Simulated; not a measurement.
# S2, a composed functional: a self-consistent calculation at fixed positions

Program: an electronic-structure code (development build), plane waves with its own PAW datasets. The system is an isolated atom, molecule or cluster in a periodic box.

## Input

Lengths are in Å, energies in eV and positions fractional. Keys for the starting density, mixing and convergence are left out.

```yaml
crystal:
  lattice:
    - [9.855116, 0.0, 0.0]
    - [0.0, 11.074162, 0.0]
    - [0.0, 0.0, 11.174471]
  atoms:
    - { symbol: S, position: [0.050185, 0.012688, 0.257603] }
    - { symbol: S, position: [0.204086, 0.843678, 0.369845] }
kpoints:
  mp_grid: { grid: [1, 1, 1], shift: [0.0, 0.0, 0.0] }
magnetization:
  spin_polarized: false
scf:
  occupations: { method: fermi_dirac, width: 0.017 }
  lower_state_search: "off"
hamiltonian:
  pseudopotentials: { kind: paw }
  xc: { exchange: b88, correlation: lda }
basis:
  ecutwfc: 420
```

## Result

- Free energy: -1840.9893 eV per cell, -920.4946 eV per atom (its zero depends on the PAW datasets)
- Energy extrapolated to zero smearing: -1840.9657 eV per cell
- Valence electrons: 12
- k-points at the start of the run: 1
- Spin: not polarised

Electrons near each atom are the smooth valence density's integral over a sphere (radii in Å: S 1.32). The spheres may overlap, only waves up to 11 Å⁻¹ are summed, and the values aren't ionic charges.

| Atom | Electrons |
|---|---|
| S 1 | 4.72 |
| S 2 | 4.72 |

Long-wave Fourier components of the smooth valence density, as its integral over the cell times exp(-iG·r), in electrons:

| h k l | d, Å | Re | Im |
|---|---|---|---|
| 0 0 1 | 11.175 | -4.11 | -9.71 |
| 0 1 0 | 11.074 | 8.74 | 4.23 |
| 1 0 0 | 9.855 | 6.82 | -7.01 |
| 0 1 1 | 7.866 | 0.52 | -10.3 |
| 0 1 -1 | 7.866 | -5.08 | 4.45 |
| 1 0 1 | 7.391 | -6.52 | -2.54 |
| 1 0 -1 | 7.391 | 3.95 | 9.39 |
| 1 1 0 | 7.362 | 9.64 | -3.49 |
| 1 -1 0 | 7.362 | 1.75 | -5.28 |
| 1 1 1 | 6.148 | -6.24 | -6.72 |
| 1 1 -1 | 6.148 | -0.47 | 8.86 |
| 1 -1 1 | 6.148 | -2.08 | 0.17 |
| 1 -1 -1 | 6.148 | 5.74 | 5.05 |
| 0 0 2 | 5.587 | -4.91 | 5.06 |

This state isn't known to be the ground state.
